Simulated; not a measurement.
# Os2Si2La, a composed functional: a self-consistent calculation at fixed positions

Program: an electronic-structure code (development build), plane waves with its own PAW datasets. The cell matches entry 1538243 of the Crystallography Open Database, at 1.006 times its volume per atom.

## Input

Lengths are in Å, energies in eV and positions fractional. Keys for the starting density, mixing and convergence are left out.

```yaml
crystal:
  lattice:
    - [0.0, 4.207876, 0.0]
    - [4.207876, 0.0, 0.0]
    - [2.103938, 2.103938, -5.040484]
  atoms:
    - { symbol: Os, position: [0.75, 0.25, 0.5] }
    - { symbol: Os, position: [0.25, 0.75, 0.5] }
    - { symbol: Si, position: [0.375, 0.375, 0.25] }
    - { symbol: Si, position: [0.625, 0.625, 0.75] }
    - { symbol: La, position: [0.0, 0.0, 0.0] }
kpoints:
  mp_grid: { grid: [5, 5, 4], shift: [0.5, 0.5, 0.0] }
magnetization:
  spin_polarized: false
scf:
  occupations: { method: cold, width: 0.1249 }
  lower_state_search: "off"
hamiltonian:
  pseudopotentials: { kind: paw }
  xc: { exchange: r2scan, correlation: pbesol }
basis:
  ecutwfc: 500
```

## Result

- Free energy: -30381.9559 eV per cell, -6076.3912 eV per atom (its zero depends on the PAW datasets)
- Energy extrapolated to zero smearing: -30381.9564 eV per cell
- Valence electrons: 51
- k-points at the start of the run: 33
- Spin: not polarised

Electrons near each atom are the smooth valence density's integral over a sphere (radii in Å: Os 1.40, Si 1.40, La 1.40). The spheres may overlap, only waves up to 11 Å⁻¹ are summed, and the values aren't ionic charges.

| Atom | Electrons |
|---|---|
| Os 1 | 15.04 |
| Os 2 | 15.04 |
| Si 3 | 3.95 |
| Si 4 | 3.95 |
| La 5 | 8.25 |

Long-wave Fourier components of the smooth valence density, as its integral over the cell times exp(-iG·r), in electrons:

| h k l | d, Å | Re | Im |
|---|---|---|---|
| 0 0 1 | 5.040 | -18.7 | 0.00 |
| 0 1 0 | 3.883 | 3.09 | 0.00 |
| 0 1 1 | 3.883 | 3.09 | 0.00 |
| 1 0 0 | 3.883 | 3.09 | 0.00 |
| 1 0 1 | 3.883 | 3.09 | 0.00 |
| 1 1 1 | 2.975 | -12.1 | 0.00 |
| 1 -1 0 | 2.975 | -12.1 | 0.00 |
| 0 1 2 | 2.626 | 4.07 | 0.00 |
| 0 1 -1 | 2.626 | 4.06 | 0.00 |
| 1 0 2 | 2.626 | 4.07 | 0.00 |
| 1 0 -1 | 2.626 | 4.06 | 0.00 |
| 1 1 0 | 2.562 | 18.0 | 0.00 |
| 1 1 2 | 2.562 | 18.0 | 0.00 |
| 1 -1 1 | 2.562 | 18.0 | 0.00 |

This state isn't known to be the ground state.
